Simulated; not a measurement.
# NaO3Fe2, PBE +U: a self-consistent calculation at fixed positions

Program: an electronic-structure code (development build), plane waves with its own PAW datasets. The cell matches entry 1529899 of the Crystallography Open Database, at 0.969 times its volume per atom.

## Input

Lengths are in Å, energies in eV and positions fractional. Keys for the starting density, mixing and convergence are left out.

```yaml
crystal:
  lattice:
    - [3.01495244, 0.0, 0.0]
    - [-1.50747622, 2.61102599, 0.0]
    - [0.0, 0.0, 7.69619299]
  atoms:
    - { symbol: Na, position: [0.0, 0.0, 0.5] }
    - { symbol: O, position: [0.33333, 0.66667, 0.665] }
    - { symbol: O, position: [0.66667, 0.33333, 0.335] }
    - { symbol: O, position: [0.0, 0.0, 0.0] }
    - { symbol: Fe, position: [0.33333, 0.66667, 0.1647], spin: 4.0 }
    - { symbol: Fe, position: [0.66667, 0.33333, 0.8353], spin: -4.0 }
kpoints:
  mp_grid: { grid: [7, 7, 3], shift: [0.0, 0.0, 0.5] }
magnetization:
  spin_polarized: true
scf:
  occupations: { method: fermi_dirac }
hamiltonian:
  pseudopotentials: { kind: paw }
  xc: pbe
  hubbard:
    projectors: all-electron-ortho-atomic
    sites: [{ species: Fe, l: d, u_eff: 4.07 }]
basis:
  ecutwfc: 420
```

## Result

- Free energy: -12145.2029 eV per cell, -2024.2005 eV per atom (its zero depends on the PAW datasets)
- Energy extrapolated to zero smearing: -12145.1754 eV per cell
- Valence electrons: 59
- k-points at the start of the run: 74 (the crystal's symmetry wasn't imposed)
- Spin: collinear
- Total spin moment of the cell: about 0.0 μB

Electrons near each atom are the smooth valence density's integral over a sphere (radii in Å: Na 1.40, O 0.95, Fe 1.40). The spheres may overlap, only waves up to 11 Å⁻¹ are summed, and the values aren't ionic charges. The spin moments are the program's own, from other spheres that don't overlap.

| Atom | Electrons | Spin moment, μB |
|---|---|---|
| Na 1 | 9.03 | 0.00 |
| O 2 | 5.64 | -0.31 |
| O 3 | 5.64 | 0.31 |
| O 4 | 5.73 | 0.00 |
| Fe 5 | 15.32 | 3.69 |
| Fe 6 | 15.32 | -3.69 |

Long-wave Fourier components of the smooth valence density, as its integral over the cell times exp(-iG·r), in electrons:

| h k l | d, Å | Re | Im |
|---|---|---|---|
| 0 0 1 | 7.696 | 6.56 | 0.00 |
| 0 0 2 | 3.848 | -4.64 | 0.00 |
| 0 1 0 | 2.611 | -4.08 | -0.01 |
| 1 0 0 | 2.611 | -4.08 | 0.00 |
| 1 -1 0 | 2.611 | -4.08 | 0.01 |
| 0 0 3 | 2.565 | -14.6 | 0.00 |
| 0 1 1 | 2.473 | 3.70 | -0.07 |
| 0 1 -1 | 2.473 | -14.5 | 0.00 |
| 1 0 1 | 2.473 | -14.5 | 0.00 |
| 1 0 -1 | 2.473 | 3.66 | 0.00 |
| 1 -1 1 | 2.473 | 3.70 | 0.07 |
| 1 -1 -1 | 2.473 | -14.5 | 0.00 |
| 0 1 2 | 2.161 | 33.7 | 0.00 |
| 0 1 -2 | 2.161 | -3.84 | -0.06 |

This state isn't known to be the ground state.
